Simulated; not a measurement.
# PbSc, HSE06: a self-consistent calculation at fixed positions

Program: an electronic-structure code (development build), plane waves with its own PAW datasets. The cell is a known structure type with other elements put in, at an estimated volume, with no exact symmetry. It was generated, and needn't be a real material.

## Input

Lengths are in Å, energies in eV and positions fractional. Keys for the starting density, mixing and convergence are left out.

```yaml
crystal:
  lattice:
    - [3.5268424, 0.01379277, 0.01973461]
    - [0.01379277, 3.82964472, 0.04345108]
    - [0.01973461, 0.04345108, 3.62599149]
  atoms:
    - { symbol: Pb, position: [0.072535, 0.898383, 0.041889] }
    - { symbol: Sc, position: [0.502489, 0.432647, 0.511283] }
kpoints:
  mp_grid: { grid: [4, 3, 4], shift: [0, 0, 0] }
magnetization:
  spin_polarized: false
scf:
  occupations: { method: gaussian, width: 0.0649 }
hamiltonian:
  pseudopotentials: { kind: paw }
  xc: hse06
basis:
  ecutwfc: 420
```

## Result

The hybrid ran on the mesh above. Its free energy and density were then corrected to a 5×5×5 mesh, by adding the change that a PBE run showed between the two meshes.

- Free energy: -14046.4979 eV per cell, -7023.2490 eV per atom (its zero depends on the PAW datasets)
- Valence electrons: 25
- k-points at the start of the run: 26
- Spin: not polarised

Electrons near each atom are the smooth valence density's integral over a sphere (radii in Å: Pb 1.40, Sc 1.40). The spheres may overlap, only waves up to 11 Å⁻¹ are summed, and the values aren't ionic charges.

| Atom | Electrons |
|---|---|
| Pb 1 | 12.20 |
| Sc 2 | 9.39 |

Long-wave Fourier components of the smooth valence density, as its integral over the cell times exp(-iG·r), in electrons:

| h k l | d, Å | Re | Im |
|---|---|---|---|
| 0 1 0 | 3.829 | 0.67 | 2.51 |
| 0 0 1 | 3.625 | 1.47 | -1.84 |
| 1 0 0 | 3.527 | 0.83 | -3.78 |
| 0 1 1 | 2.663 | 11.3 | 4.33 |
| 1 1 0 | 2.603 | 11.2 | 3.31 |
| 0 1 -1 | 2.602 | 8.74 | 7.55 |
| 1 -1 0 | 2.584 | 7.78 | -7.86 |
| 1 0 1 | 2.542 | 9.93 | -4.50 |
| 1 0 -1 | 2.514 | 11.2 | -0.86 |
| 1 1 1 | 2.139 | 0.54 | -1.84 |
| 1 -1 -1 | 2.112 | -0.96 | -1.83 |
| 1 -1 1 | 2.097 | -2.83 | -2.31 |
| 1 1 -1 | 2.091 | 0.26 | -0.04 |
| 0 2 0 | 1.914 | 3.70 | 6.61 |

This state isn't known to be the ground state.
